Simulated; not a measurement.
# Br4K2Se2S2, PBE: a self-consistent calculation at fixed positions

Program: an electronic-structure code (development build), plane waves with its own PAW datasets. The cell is a known structure type with other elements put in, at an estimated volume. It was generated, and needn't be a real material.

## Input

Lengths are in Å, energies in eV and positions fractional. Keys for the starting density, mixing and convergence are left out.

```yaml
crystal:
  lattice:
    - [8.476206, 0.0, 0.0]
    - [0.0, 6.894679, 0.0]
    - [-1.72703, 0.0, 5.401737]
  atoms:
    - { symbol: Br, position: [0.6891, 0.0363, 0.3323] }
    - { symbol: Br, position: [0.3109, 0.5363, 0.6677] }
    - { symbol: Br, position: [0.3109, 0.9637, 0.6677] }
    - { symbol: Br, position: [0.6891, 0.4637, 0.3323] }
    - { symbol: K, position: [0.2894, 0.25, 0.1517] }
    - { symbol: K, position: [0.7106, 0.75, 0.8483] }
    - { symbol: Se, position: [0.8814, 0.25, 0.7818] }
    - { symbol: Se, position: [0.1186, 0.75, 0.2182] }
    - { symbol: S, position: [0.8278, 0.25, 0.4245] }
    - { symbol: S, position: [0.1722, 0.75, 0.5755] }
kpoints:
  mp_grid: { grid: [3, 3, 4], shift: [0.5, 0.0, 0.0] }
magnetization:
  spin_polarized: false
scf:
  occupations: { method: fermi_dirac, width: 0.0157 }
  lower_state_search: "off"
hamiltonian:
  pseudopotentials: { kind: paw }
  xc: pbe
total_charge: 2
basis:
  ecutwfc: 420
```

## Result

- Free energy: -26953.2380 eV per cell, -2695.3238 eV per atom (its zero depends on the PAW datasets)
- Energy extrapolated to zero smearing: -26953.2380 eV per cell
- Valence electrons: 88
- k-points at the start of the run: 14
- Spin: not polarised

Electrons near each atom are the smooth valence density's integral over a sphere (radii in Å: Br 1.40, K 1.40, Se 1.40, S 1.32). The spheres may overlap, only waves up to 11 Å⁻¹ are summed, and the values aren't ionic charges.

| Atom | Electrons |
|---|---|
| Br 1 | 6.57 |
| Br 2 | 6.57 |
| Br 3 | 6.57 |
| Br 4 | 6.57 |
| K 5 | 7.78 |
| K 6 | 7.78 |
| Se 7 | 15.38 |
| Se 8 | 15.38 |
| S 9 | 6.78 |
| S 10 | 6.78 |

Long-wave Fourier components of the smooth valence density, as its integral over the cell times exp(-iG·r), in electrons:

| h k l | d, Å | Re | Im |
|---|---|---|---|
| 1 0 0 | 8.074 | 14.2 | 0.00 |
| 0 0 1 | 5.402 | -4.36 | 0.00 |
| 1 0 -1 | 5.296 | 11.8 | 0.00 |
| 1 1 0 | 5.243 | 17.4 | 0.00 |
| 1 -1 0 | 5.243 | -17.4 | 0.00 |
| 0 1 1 | 4.252 | 8.18 | 0.00 |
| 0 1 -1 | 4.252 | -8.18 | 0.00 |
| 1 1 -1 | 4.200 | -32.4 | 0.00 |
| 1 -1 -1 | 4.200 | 32.4 | 0.00 |
| 2 0 0 | 4.037 | -25.0 | 0.00 |
| 1 0 1 | 3.966 | -8.60 | 0.00 |
| 2 0 -1 | 3.843 | 29.7 | 0.00 |
| 2 1 0 | 3.484 | 31.7 | 0.00 |
| 2 -1 0 | 3.484 | -31.7 | 0.00 |

This state isn't known to be the ground state.
